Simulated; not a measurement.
# RhMn3NO3ZrCa, r2SCAN +U: a self-consistent calculation at fixed positions

Program: an electronic-structure code (development build), plane waves with its own PAW datasets. The cell is a stack of two films. It was generated, and needn't be a real material.

## Input

Lengths are in Å, energies in eV and positions fractional. Keys for the starting density, mixing and convergence are left out.

```yaml
crystal:
  lattice:
    - [3.86739, 0.043754, 0.037047]
    - [0.043754, 4.00984, -0.023762]
    - [0.080145, -0.051404, 9.007829]
  atoms:
    - { symbol: Rh, position: [0.315846, 0.962225, 0.123814] }
    - { symbol: Mn, position: [0.339812, 0.486876, 0.332208] }
    - { symbol: Mn, position: [0.815557, 0.997276, 0.33352] }
    - { symbol: Mn, position: [0.895394, 0.49331, 0.110232] }
    - { symbol: "N", position: [0.83659, 0.459348, 0.32886] }
    - { symbol: O, position: [0.94395, 0.064245, 0.594852] }
    - { symbol: O, position: [0.447146, 0.535832, 0.580495] }
    - { symbol: O, position: [0.500575, 0.067604, 0.825015] }
    - { symbol: Zr, position: [0.450418, 0.078184, 0.589872] }
    - { symbol: Ca, position: [0.979159, 0.593001, 0.816221] }
kpoints:
  mp_grid: { grid: [5, 5, 2], shift: [0.0, 0.5, 0.0] }
magnetization:
  spin_polarized: true
scf:
  occupations: { method: fermi_dirac }
hamiltonian:
  pseudopotentials: { kind: paw }
  xc: r2scan
  hubbard:
    projectors: all-electron-ortho-atomic
    sites: [{ species: Mn, l: d, u_eff: 5.04 }]
total_charge: -1
basis:
  ecutwfc: 500
```

## Result

- Free energy: -26222.4172 eV per cell, -2622.2417 eV per atom (its zero depends on the PAW datasets)
- Energy extrapolated to zero smearing: -26222.3828 eV per cell
- Valence electrons: 108
- k-points at the start of the run: 26
- Spin: collinear
- Total spin moment of the cell: about 5.2 μB

Electrons near each atom are the smooth valence density's integral over a sphere (radii in Å: Rh 1.40, Mn 1.40, N 1.02, O 0.95, Zr 1.40, Ca 1.40). The spheres may overlap, only waves up to 11 Å⁻¹ are summed, and the values aren't ionic charges. The spin moments are the program's own, from other spheres that don't overlap.

| Atom | Electrons | Spin moment, μB |
|---|---|---|
| Rh 1 | 16.39 | 0.23 |
| Mn 2 | 14.88 | -3.62 |
| Mn 3 | 14.80 | 3.56 |
| Mn 4 | 14.45 | 3.86 |
| N 5 | 5.24 | 0.01 |
| O 6 | 5.92 | 0.02 |
| O 7 | 5.89 | -0.02 |
| O 8 | 5.62 | 0.03 |
| Zr 9 | 11.17 | 0.01 |
| Ca 10 | 8.40 | 0.05 |

Long-wave Fourier components of the smooth valence density, as its integral over the cell times exp(-iG·r), in electrons:

| h k l | d, Å | Re | Im |
|---|---|---|---|
| 0 0 1 | 9.006 | -6.75 | -23.9 |
| 0 0 2 | 4.503 | -12.1 | -8.35 |
| 0 1 0 | 4.009 | 2.50 | -2.13 |
| 1 0 0 | 3.866 | -1.02 | -1.63 |
| 0 1 -1 | 3.679 | -4.67 | 1.69 |
| 0 1 1 | 3.646 | -2.18 | 11.6 |
| 1 0 1 | 3.577 | 9.66 | -7.29 |
| 1 0 -1 | 3.529 | 9.02 | 2.00 |
| 0 1 -2 | 3.012 | 2.77 | 6.51 |
| 0 0 3 | 3.002 | 3.51 | -3.86 |
| 0 1 2 | 2.977 | 1.58 | -9.36 |
| 1 0 2 | 2.961 | -11.6 | -0.58 |
| 1 0 -2 | 2.907 | 5.96 | -3.72 |
| 1 1 0 | 2.814 | -7.29 | 3.79 |

This state isn't known to be the ground state.
